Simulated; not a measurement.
# N8Be4Si4, PBE: a self-consistent calculation at fixed positions

Program: an electronic-structure code (development build), plane waves with its own PAW datasets. The cell is strained, with displaced atoms. It was generated, and needn't be a real material.

## Input

Lengths are in Å, energies in eV and positions fractional. Keys for the starting density, mixing and convergence are left out.

```yaml
crystal:
  lattice:
    - [4.822079, -6.9e-05, 0.00011]
    - [-8.0e-05, 5.567926, -0.000319]
    - [0.000104, -0.000259, 4.528833]
  atoms:
    - { symbol: "N", position: [0.08119, 0.128872, 0.38122] }
    - { symbol: "N", position: [0.919018, 0.873928, 0.880162] }
    - { symbol: "N", position: [0.414628, 0.62458, 0.868562] }
    - { symbol: "N", position: [0.58858, 0.371755, 0.37732] }
    - { symbol: Be, position: [0.087507, 0.632597, 0.010572] }
    - { symbol: Be, position: [0.913247, 0.379023, 0.50323] }
    - { symbol: Be, position: [0.413369, 0.121383, 0.49618] }
    - { symbol: Be, position: [0.580007, 0.875097, 0.993715] }
    - { symbol: "N", position: [0.089881, 0.632025, 0.362966] }
    - { symbol: "N", position: [0.918974, 0.370093, 0.868515] }
    - { symbol: "N", position: [0.424521, 0.125495, 0.872063] }
    - { symbol: "N", position: [0.584129, 0.879108, 0.381576] }
    - { symbol: Si, position: [0.083289, 0.11936, 0.001003] }
    - { symbol: Si, position: [0.914337, 0.87249, 0.501674] }
    - { symbol: Si, position: [0.420451, 0.625262, 0.501614] }
    - { symbol: Si, position: [0.587139, 0.376224, 0.991859] }
kpoints:
  mp_grid: { grid: [4, 3, 4], shift: [0.0, 0.0, 0.0] }
magnetization:
  spin_polarized: false
scf:
  occupations: { method: fermi_dirac }
  lower_state_search: "off"
hamiltonian:
  pseudopotentials: { kind: paw }
  xc: pbe
basis:
  ecutwfc: 420
```

## Result

- Free energy: -6003.9261 eV per cell, -375.2454 eV per atom (its zero depends on the PAW datasets)
- Energy extrapolated to zero smearing: -6003.9261 eV per cell
- Valence electrons: 64
- k-points at the start of the run: 26
- Spin: not polarised

Electrons near each atom are the smooth valence density's integral over a sphere (radii in Å: N 1.02, Be 1.31, Si 1.40). The spheres may overlap, only waves up to 11 Å⁻¹ are summed, and the values aren't ionic charges.

| Atom | Electrons |
|---|---|
| N 1 | 5.40 |
| N 2 | 5.45 |
| N 3 | 5.45 |
| N 4 | 5.39 |
| Be 5 | 4.10 |
| Be 6 | 4.01 |
| Be 7 | 4.04 |
| Be 8 | 3.86 |
| N 9 | 5.44 |
| N 10 | 5.41 |
| N 11 | 5.41 |
| N 12 | 5.43 |
| Si 13 | 6.12 |
| Si 14 | 6.20 |
| Si 15 | 6.28 |
| Si 16 | 6.16 |

Long-wave Fourier components of the smooth valence density, as the integral over the cell of the density times exp(-iG·r), in electrons:

| h k l | d, Å | Re | Im |
|---|---|---|---|
| 0 1 0 | 5.568 | 0.35 | -0.01 |
| 1 0 0 | 4.822 | -0.03 | 0.15 |
| 0 0 1 | 4.529 | -0.28 | 0.38 |
| 1 -1 0 | 3.645 | 1.14 | 0.09 |
| 1 1 0 | 3.645 | 2.20 | 0.28 |
| 0 1 -1 | 3.514 | -0.47 | -1.47 |
| 0 1 1 | 3.513 | 0.23 | -1.54 |
| 1 0 1 | 3.301 | 0.20 | -0.57 |
| 1 0 -1 | 3.301 | 0.50 | 0.34 |
| 1 -1 1 | 2.840 | -0.39 | -0.51 |
| 1 1 -1 | 2.840 | -0.35 | 0.09 |
| 1 1 1 | 2.840 | 0.45 | 0.07 |
| 1 -1 -1 | 2.840 | 0.31 | -0.91 |
| 0 2 0 | 2.784 | -0.65 | 0.00 |

This state isn't known to be the ground state.
